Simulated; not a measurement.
# Sb2Ag10Pb4, r2SCAN: a self-consistent calculation at fixed positions

Program: an electronic-structure code (development build), plane waves with its own PAW datasets. The cell is a known structure type with other elements put in, then strained and with its atoms displaced. It was generated, and needn't be a real material.

## Input

Lengths are in Å, energies in eV and positions fractional. Keys for the starting density, mixing and convergence are left out.

```yaml
crystal:
  lattice:
    - [0.109848, 7.879678, 0.003486]
    - [7.850229, 0.109848, -0.215517]
    - [4.165829, 3.991757, -6.581034]
  atoms:
    - { symbol: Sb, position: [0.245258, 0.256334, 0.500069] }
    - { symbol: Sb, position: [0.761772, 0.749246, 0.505974] }
    - { symbol: Ag, position: [0.010134, 0.001543, 0.994328] }
    - { symbol: Ag, position: [0.49828, 0.504448, 0.991924] }
    - { symbol: Pb, position: [0.650576, 0.140308, 0.014865] }
    - { symbol: Pb, position: [0.157978, 0.350191, 0.002747] }
    - { symbol: Pb, position: [0.341982, 0.860563, 0.987185] }
    - { symbol: Pb, position: [0.827614, 0.640969, 0.029245] }
    - { symbol: Ag, position: [0.02193, 0.535968, 0.287035] }
    - { symbol: Ag, position: [0.524179, 0.702437, 0.278952] }
    - { symbol: Ag, position: [0.731281, 0.185352, 0.249983] }
    - { symbol: Ag, position: [0.226884, 0.030097, 0.240054] }
    - { symbol: Ag, position: [0.486309, 0.287483, 0.707398] }
    - { symbol: Ag, position: [0.965892, 0.464449, 0.723115] }
    - { symbol: Ag, position: [0.813566, 0.951311, 0.714688] }
    - { symbol: Ag, position: [0.297247, 0.777402, 0.722075] }
kpoints:
  mp_grid: { grid: [3, 3, 3], shift: [0.5, 0.0, 0.0] }
magnetization:
  spin_polarized: false
scf:
  occupations: { method: fermi_dirac }
  lower_state_search: "off"
hamiltonian:
  pseudopotentials: { kind: paw }
  xc: r2scan
basis:
  ecutwfc: 500
```

## Result

- Free energy: -136714.6233 eV per cell, -8544.6640 eV per atom (its zero depends on the PAW datasets)
- Energy extrapolated to zero smearing: -136714.5499 eV per cell
- Valence electrons: 276
- k-points at the start of the run: 14
- Spin: not polarised

Electrons near each atom are the smooth valence density's integral over a sphere (radii in Å: Sb 1.40, Ag 1.40, Pb 1.40). The spheres may overlap, only waves up to 11 Å⁻¹ are summed, and the values aren't ionic charges.

| Atom | Electrons |
|---|---|
| Sb 1 | 12.90 |
| Sb 2 | 12.94 |
| Ag 3 | 18.01 |
| Ag 4 | 17.98 |
| Pb 5 | 12.17 |
| Pb 6 | 12.14 |
| Pb 7 | 12.13 |
| Pb 8 | 12.12 |
| Ag 9 | 17.96 |
| Ag 10 | 18.00 |
| Ag 11 | 18.04 |
| Ag 12 | 18.04 |
| Ag 13 | 17.93 |
| Ag 14 | 17.95 |
| Ag 15 | 17.95 |
| Ag 16 | 17.94 |

Long-wave Fourier components of the smooth valence density, as its integral over the cell times exp(-iG·r), in electrons:

| h k l | d, Å | Re | Im |
|---|---|---|---|
| 0 1 1 | 6.877 | 5.45 | -6.15 |
| 1 0 0 | 6.734 | 1.79 | 0.82 |
| 1 0 1 | 6.722 | -0.46 | -2.99 |
| 0 1 0 | 6.543 | 0.49 | 2.73 |
| 0 0 1 | 6.468 | 35.5 | -1.30 |
| 1 1 1 | 5.636 | 9.39 | -3.01 |
| 1 -1 0 | 5.480 | 7.14 | 0.82 |
| 1 1 2 | 4.333 | 2.99 | 0.83 |
| 1 -1 -1 | 4.268 | -1.34 | -5.88 |
| 1 1 0 | 4.169 | -1.96 | -2.13 |
| 1 -1 1 | 4.100 | 1.78 | 0.81 |
| 2 0 1 | 3.939 | -16.7 | 0.06 |
| 0 2 1 | 3.919 | -16.0 | -9.52 |
| 0 1 2 | 3.871 | -9.25 | -11.1 |

This state isn't known to be the ground state.
